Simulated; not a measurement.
# Ba3Tm4O9, a composed functional: a self-consistent calculation at fixed positions

Program: an electronic-structure code (development build), plane waves with its own PAW datasets. The cell matches entry 2002469 of the Crystallography Open Database, at 1.026 times its volume per atom.

## Input

Lengths are in Å, energies in eV and positions fractional. Keys for the starting density, mixing and convergence are left out.

```yaml
crystal:
  lattice:
    - [3.054149, 5.289938, 0.0]
    - [-3.054149, 5.289938, 0.0]
    - [0.0, -3.526625, 8.391466]
  atoms:
    - { symbol: Ba, position: [0.0, 0.0, 0.0] }
    - { symbol: Ba, position: [0.1628, 0.1628, 0.4884] }
    - { symbol: Ba, position: [0.5771, 0.5771, 0.7313] }
    - { symbol: Tm, position: [0.4251, 0.4251, 0.2753] }
    - { symbol: Tm, position: [0.8658, 0.8658, 0.5974] }
    - { symbol: Tm, position: [0.7382, 0.7382, 0.2146] }
    - { symbol: Tm, position: [0.3015, 0.3015, 0.9045] }
    - { symbol: O, position: [0.142, 0.019, 0.744] }
    - { symbol: O, position: [0.583, 0.142, 0.744] }
    - { symbol: O, position: [0.019, 0.583, 0.744] }
    - { symbol: O, position: [0.125, 0.573, 0.411] }
    - { symbol: O, position: [0.713, 0.125, 0.411] }
    - { symbol: O, position: [0.573, 0.713, 0.411] }
    - { symbol: O, position: [0.038, 0.435, 0.084] }
    - { symbol: O, position: [0.611, 0.038, 0.084] }
    - { symbol: O, position: [0.435, 0.611, 0.084] }
kpoints:
  mp_grid: { grid: [4, 4, 2], shift: [0.5, 0.5, 0.0] }
magnetization:
  spin_polarized: false
scf:
  occupations: { method: gaussian, width: 0.0968 }
  lower_state_search: "off"
hamiltonian:
  pseudopotentials: { kind: paw }
  xc: { exchange: { pbe: 0.26, slater: 0.74 }, correlation: pbe }
basis:
  ecutwfc: 420
```

## Result

- Free energy: -73054.0879 eV per cell, -4565.8805 eV per atom (its zero depends on the PAW datasets)
- Energy extrapolated to zero smearing: -73053.8910 eV per cell
- Valence electrons: 176
- k-points at the start of the run: 16
- Spin: not polarised

Electrons near each atom are the smooth valence density's integral over a sphere (radii in Å: Ba 1.40, Tm 1.40, O 0.95). The spheres may overlap, only waves up to 11 Å⁻¹ are summed, and the values aren't ionic charges.

| Atom | Electrons |
|---|---|
| Ba 1 | 7.43 |
| Ba 2 | 7.40 |
| Ba 3 | 7.37 |
| Tm 4 | 21.06 |
| Tm 5 | 21.14 |
| Tm 6 | 21.06 |
| Tm 7 | 21.03 |
| O 8 | 5.60 |
| O 9 | 5.60 |
| O 10 | 5.60 |
| O 11 | 5.57 |
| O 12 | 5.57 |
| O 13 | 5.57 |
| O 14 | 5.58 |
| O 15 | 5.58 |
| O 16 | 5.58 |

Long-wave Fourier components of the smooth valence density, as the integral over the cell of the density times exp(-iG·r), in electrons:

| h k l | d, Å | Re | Im |
|---|---|---|---|
| 0 0 1 | 8.392 | 0.14 | -10.5 |
| 0 1 0 | 5.177 | -10.0 | 5.94 |
| 1 0 0 | 5.177 | -10.0 | 5.94 |
| 1 1 -1 | 5.177 | -10.0 | -5.94 |
| 0 1 -1 | 4.877 | -24.3 | -43.4 |
| 1 0 -1 | 4.877 | -24.3 | -43.4 |
| 1 1 0 | 4.877 | -24.3 | 43.4 |
| 0 0 2 | 4.196 | -16.4 | -3.54 |
| 0 1 1 | 4.050 | 2.05 | 4.40 |
| 1 0 1 | 4.050 | 2.05 | 4.40 |
| 1 1 -2 | 4.050 | 2.05 | -4.40 |
| 0 1 -2 | 3.647 | -12.7 | 5.80 |
| 1 0 -2 | 3.647 | -12.7 | 5.80 |
| 1 1 1 | 3.647 | -12.7 | -5.80 |

This state isn't known to be the ground state. Spin polarisation was switched off, and a magnetic state may lie much lower.
